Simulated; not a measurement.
# Te4Hf4Li4, a composed functional: a self-consistent calculation at fixed positions

Program: an electronic-structure code (development build), plane waves with its own PAW datasets. The cell is a known structure type with other elements put in, at an estimated volume. It was generated, and needn't be a real material.

## Input

Lengths are in Å, energies in eV and positions fractional. Keys for the starting density, mixing and convergence are left out.

```yaml
crystal:
  lattice:
    - [7.595031, 0.0, 0.0]
    - [0.0, 4.537393, 0.0]
    - [0.0, 0.0, 8.248557]
  atoms:
    - { symbol: Te, position: [0.2486, 0.25, 0.8934] }
    - { symbol: Te, position: [0.2514, 0.75, 0.3934] }
    - { symbol: Te, position: [0.7486, 0.25, 0.6066] }
    - { symbol: Te, position: [0.7514, 0.75, 0.1066] }
    - { symbol: Hf, position: [0.0134, 0.25, 0.1947] }
    - { symbol: Hf, position: [0.4866, 0.75, 0.6947] }
    - { symbol: Hf, position: [0.5134, 0.25, 0.3053] }
    - { symbol: Hf, position: [0.9866, 0.75, 0.8053] }
    - { symbol: Li, position: [0.1567, 0.25, 0.5751] }
    - { symbol: Li, position: [0.3433, 0.75, 0.0751] }
    - { symbol: Li, position: [0.6567, 0.25, 0.9249] }
    - { symbol: Li, position: [0.8433, 0.75, 0.4249] }
kpoints:
  mp_grid: { grid: [3, 4, 3], shift: [0.0, 0.0, 0.0] }
magnetization:
  spin_polarized: false
scf:
  occupations: { method: fermi_dirac, width: 0.012 }
  lower_state_search: "off"
hamiltonian:
  pseudopotentials: { kind: paw }
  xc: { exchange: { rpw86: 0.71, slater: 0.29 }, correlation: vwn5 }
basis:
  ecutwfc: 420
```

## Result

- Free energy: -91933.0493 eV per cell, -7661.0874 eV per atom (its zero depends on the PAW datasets)
- Energy extrapolated to zero smearing: -91933.0475 eV per cell
- Valence electrons: 180
- k-points at the start of the run: 12
- Spin: not polarised

Electrons near each atom are the smooth valence density's integral over a sphere (radii in Å: Te 1.40, Hf 1.40, Li 1.40). The spheres may overlap, only waves up to 11 Å⁻¹ are summed, and the values aren't ionic charges.

| Atom | Electrons |
|---|---|
| Te 1 | 14.19 |
| Te 2 | 14.19 |
| Te 3 | 14.19 |
| Te 4 | 14.19 |
| Hf 5 | 23.78 |
| Hf 6 | 23.78 |
| Hf 7 | 23.78 |
| Hf 8 | 23.78 |
| Li 9 | 2.72 |
| Li 10 | 2.72 |
| Li 11 | 2.72 |
| Li 12 | 2.72 |

Long-wave Fourier components of the smooth valence density, as its integral over the cell times exp(-iG·r), in electrons:

| h k l | d, Å | Re | Im |
|---|---|---|---|
| 1 0 1 | 5.587 | 26.4 | 0.00 |
| 1 0 -1 | 5.587 | 26.4 | 0.00 |
| 0 0 2 | 4.124 | -47.0 | 0.00 |
| 0 1 1 | 3.976 | -43.4 | 0.00 |
| 0 1 -1 | 3.976 | 43.4 | 0.00 |
| 2 0 0 | 3.797 | 29.8 | 0.00 |
| 1 0 2 | 3.624 | 32.5 | 0.00 |
| 1 0 -2 | 3.624 | -32.5 | 0.00 |
| 1 1 1 | 3.522 | -29.7 | 0.00 |
| 1 1 -1 | 3.522 | -29.7 | 0.00 |
| 1 -1 1 | 3.522 | 29.7 | 0.00 |
| 1 -1 -1 | 3.522 | 29.7 | 0.00 |
| 2 0 1 | 3.450 | -7.90 | 0.00 |
| 2 0 -1 | 3.450 | 7.90 | 0.00 |

This state isn't known to be the ground state.
